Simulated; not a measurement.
# RhB, revPBE with spin-orbit coupling: a self-consistent calculation at fixed positions

Program: an electronic-structure code (development build), plane waves with its own PAW datasets. The cell is a known structure type with other elements put in, then strained and with its atoms displaced. It was generated, and needn't be a real material.

## Input

Lengths are in Å, energies in eV and positions fractional. Keys for the starting density, mixing and convergence are left out.

```yaml
crystal:
  lattice:
    - [2.642426, -0.055185, 0.065739]
    - [-0.055185, 2.605997, 0.012001]
    - [0.065739, 0.012001, 2.650723]
  atoms:
    - { symbol: Rh, position: [0.524877, 0.472705, 0.505355], spin: 1, spin_axis: [0.02479, 0.00453, 0.99968] }
    - { symbol: B, position: [0.009413, 0.014351, 0.029129] }
kpoints:
  mp_grid: { grid: [7, 7, 7], shift: [0.5, 0.5, 0.5] }
magnetization:
  noncollinear: true
  spin_orbit: true
scf:
  occupations: { method: gaussian, width: 0.0832 }
hamiltonian:
  pseudopotentials: { kind: paw_fr }
  xc: revpbe
basis:
  ecutwfc: 420
```

## Result

- Free energy: -6566.5174 eV per cell, -3283.2587 eV per atom (its zero depends on the PAW datasets)
- Energy extrapolated to zero smearing: -6566.5163 eV per cell
- Valence electrons: 20
- k-points at the start of the run: 343
- Spin: spinor wavefunctions, with every site's spin moment under 0.01 μB

Electrons near each atom are the smooth valence density's integral over a sphere (radii in Å: Rh 1.40, B 1.15). The spheres may overlap, only waves up to 11 Å⁻¹ are summed, and the values aren't ionic charges.

| Atom | Electrons |
|---|---|
| Rh 1 | 17.05 |
| B 2 | 3.03 |

Long-wave Fourier components of the smooth valence density, as its integral over the cell times exp(-iG·r), in electrons:

| h k l | d, Å | Re | Im |
|---|---|---|---|
| 0 0 1 | 2.648 | -8.48 | 0.11 |
| 1 0 0 | 2.638 | -8.33 | 1.43 |
| 0 1 0 | 2.604 | -8.21 | -1.72 |
| 1 0 1 | 1.917 | 6.46 | -1.26 |
| 1 -1 0 | 1.894 | 6.11 | -1.94 |
| 0 1 1 | 1.867 | 6.17 | 0.72 |
| 0 1 -1 | 1.847 | 5.99 | 1.21 |
| 1 0 -1 | 1.824 | 5.90 | -0.66 |
| 1 1 0 | 1.815 | 5.89 | 0.04 |
| 1 -1 1 | 1.561 | -3.80 | 1.46 |
| 1 1 1 | 1.527 | -3.91 | 0.05 |
| 1 -1 -1 | 1.520 | -3.71 | 1.14 |
| 1 1 -1 | 1.469 | -3.61 | -0.17 |
| 0 0 2 | 1.324 | 2.58 | -0.17 |

This state isn't known to be the ground state.
